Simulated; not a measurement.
# La2In4Si4, a composed functional: a self-consistent calculation at fixed positions

Program: an electronic-structure code (development build), plane waves with its own PAW datasets. The cell is disordered. It was generated, and needn't be a real material.

## Input

Lengths are in Å, energies in eV and positions fractional. Keys for the starting density, mixing and convergence are left out.

```yaml
crystal:
  lattice:
    - [5.752303, 0.414463, 0.553561]
    - [-1.112661, 6.156055, 0.812076]
    - [-0.003491, -1.132126, 8.449942]
  atoms:
    - { symbol: La, position: [0.886852, 0.205391, 0.498629] }
    - { symbol: La, position: [0.438009, 0.980723, 0.201469] }
    - { symbol: In, position: [0.432149, 0.48093, 0.386146] }
    - { symbol: In, position: [0.335963, 0.47261, 0.036314] }
    - { symbol: In, position: [0.356751, 0.216231, 0.730808] }
    - { symbol: In, position: [0.161375, 0.764669, 0.613136] }
    - { symbol: Si, position: [0.009776, 0.899363, 0.925996] }
    - { symbol: Si, position: [0.799698, 0.508077, 0.817828] }
    - { symbol: Si, position: [0.51919, 0.823964, 0.830191] }
    - { symbol: Si, position: [0.867943, 0.577386, 0.129119] }
kpoints:
  mp_grid: { grid: [3, 3, 2], shift: [0.0, 0.0, 0.5] }
magnetization:
  spin_polarized: false
scf:
  occupations: { method: fermi_dirac }
  lower_state_search: "off"
hamiltonian:
  pseudopotentials: { kind: paw }
  xc: { exchange: { b88: 0.6, pbe: 0.4 }, correlation: pbe }
basis:
  ecutwfc: 420
```

## Result

- Free energy: -37515.1830 eV per cell, -3751.5183 eV per atom (its zero depends on the PAW datasets)
- Energy extrapolated to zero smearing: -37515.0498 eV per cell
- Valence electrons: 90
- k-points at the start of the run: 9
- Spin: not polarised

Electrons near each atom are the smooth valence density's integral over a sphere (radii in Å: La 1.40, In 1.40, Si 1.40). The spheres may overlap, only waves up to 11 Å⁻¹ are summed, and the values aren't ionic charges.

| Atom | Electrons |
|---|---|
| La 1 | 8.12 |
| La 2 | 8.11 |
| In 3 | 11.42 |
| In 4 | 11.41 |
| In 5 | 11.39 |
| In 6 | 11.42 |
| Si 7 | 2.89 |
| Si 8 | 2.94 |
| Si 9 | 3.00 |
| Si 10 | 2.88 |

Long-wave Fourier components of the smooth valence density, as its integral over the cell times exp(-iG·r), in electrons:

| h k l | d, Å | Re | Im |
|---|---|---|---|
| 0 0 1 | 8.495 | -5.98 | 5.30 |
| 0 1 0 | 6.281 | -10.2 | -4.02 |
| 1 0 0 | 5.748 | -15.2 | -24.7 |
| 0 1 1 | 5.065 | -2.18 | 9.49 |
| 0 1 -1 | 5.036 | -4.17 | -3.31 |
| 1 0 1 | 4.960 | -0.96 | 8.33 |
| 1 0 -1 | 4.583 | -11.3 | -9.67 |
| 1 -1 0 | 4.452 | 5.10 | -2.64 |
| 0 0 2 | 4.247 | 1.93 | -7.09 |
| 1 1 0 | 4.056 | 9.10 | 12.6 |
| 1 -1 1 | 4.047 | 17.4 | 1.14 |
| 1 -1 -1 | 3.847 | -6.67 | 3.12 |
| 1 1 1 | 3.755 | -16.5 | -1.21 |
| 1 1 -1 | 3.573 | -11.4 | 5.78 |

This state isn't known to be the ground state.
